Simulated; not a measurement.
# Sb2Nb2O8, PBE: a self-consistent calculation at fixed positions

Program: an electronic-structure code (development build), plane waves with its own PAW datasets. The cell is a known structure type with other elements put in, then strained and with its atoms displaced. It was generated, and needn't be a real material.

## Input

Lengths are in Å, energies in eV and positions fractional. Keys for the starting density, mixing and convergence are left out.

```yaml
crystal:
  lattice:
    - [5.072237, -0.004507, -0.023792]
    - [-0.005056, 5.758889, -0.061672]
    - [-0.116391, -0.051582, 4.696617]
  atoms:
    - { symbol: Sb, position: [0.231923, 0.354167, 0.474651] }
    - { symbol: Sb, position: [0.741595, 0.683569, 0.529548] }
    - { symbol: Nb, position: [0.256578, 0.860789, 0.000886] }
    - { symbol: Nb, position: [0.750961, 0.175928, 0.008355] }
    - { symbol: O, position: [0.895824, 0.408227, 0.286057] }
    - { symbol: O, position: [0.59888, 0.355281, 0.713706] }
    - { symbol: O, position: [0.081796, 0.616927, 0.748845] }
    - { symbol: O, position: [0.442435, 0.639543, 0.276239] }
    - { symbol: O, position: [0.431783, 0.089282, 0.238271] }
    - { symbol: O, position: [0.05202, 0.110601, 0.788332] }
    - { symbol: O, position: [0.5555, 0.88497, 0.781461] }
    - { symbol: O, position: [0.918551, 0.895587, 0.205182] }
kpoints:
  mp_grid: { grid: [4, 3, 4], shift: [0.0, 0.0, 0.0] }
magnetization:
  spin_polarized: false
scf:
  occupations: { method: fermi_dirac }
  lower_state_search: "off"
hamiltonian:
  pseudopotentials: { kind: paw }
  xc: pbe
basis:
  ecutwfc: 420
```

## Result

- Free energy: -26612.9029 eV per cell, -2217.7419 eV per atom (its zero depends on the PAW datasets)
- Energy extrapolated to zero smearing: -26612.8695 eV per cell
- Valence electrons: 104
- k-points at the start of the run: 26
- Spin: not polarised

Electrons near each atom are the smooth valence density's integral over a sphere (radii in Å: Sb 1.40, Nb 1.40, O 0.95). The spheres may overlap, only waves up to 11 Å⁻¹ are summed, and the values aren't ionic charges.

| Atom | Electrons |
|---|---|
| Sb 1 | 13.48 |
| Sb 2 | 13.82 |
| Nb 3 | 12.33 |
| Nb 4 | 12.17 |
| O 5 | 5.88 |
| O 6 | 5.79 |
| O 7 | 5.81 |
| O 8 | 5.83 |
| O 9 | 5.85 |
| O 10 | 5.81 |
| O 11 | 5.92 |
| O 12 | 5.79 |

Long-wave Fourier components of the smooth valence density, as its integral over the cell times exp(-iG·r), in electrons:

| h k l | d, Å | Re | Im |
|---|---|---|---|
| 0 1 0 | 5.758 | 0.58 | 1.32 |
| 1 0 0 | 5.070 | -0.23 | 2.46 |
| 0 0 1 | 4.695 | -2.85 | -0.22 |
| 1 -1 0 | 3.810 | -0.41 | 1.70 |
| 1 1 0 | 3.801 | -3.67 | -3.08 |
| 0 1 -1 | 3.678 | 25.6 | -0.61 |
| 0 1 1 | 3.601 | 22.2 | -0.83 |
| 1 0 -1 | 3.497 | 2.94 | -1.70 |
| 1 0 1 | 3.395 | -1.03 | 0.65 |
| 1 1 -1 | 3.008 | 25.1 | -1.88 |
| 1 -1 -1 | 2.970 | -24.0 | -2.52 |
| 1 -1 1 | 2.947 | -21.7 | -3.16 |
| 1 1 1 | 2.903 | 23.6 | -0.43 |
| 0 2 0 | 2.879 | -8.18 | 2.97 |

This state isn't known to be the ground state.
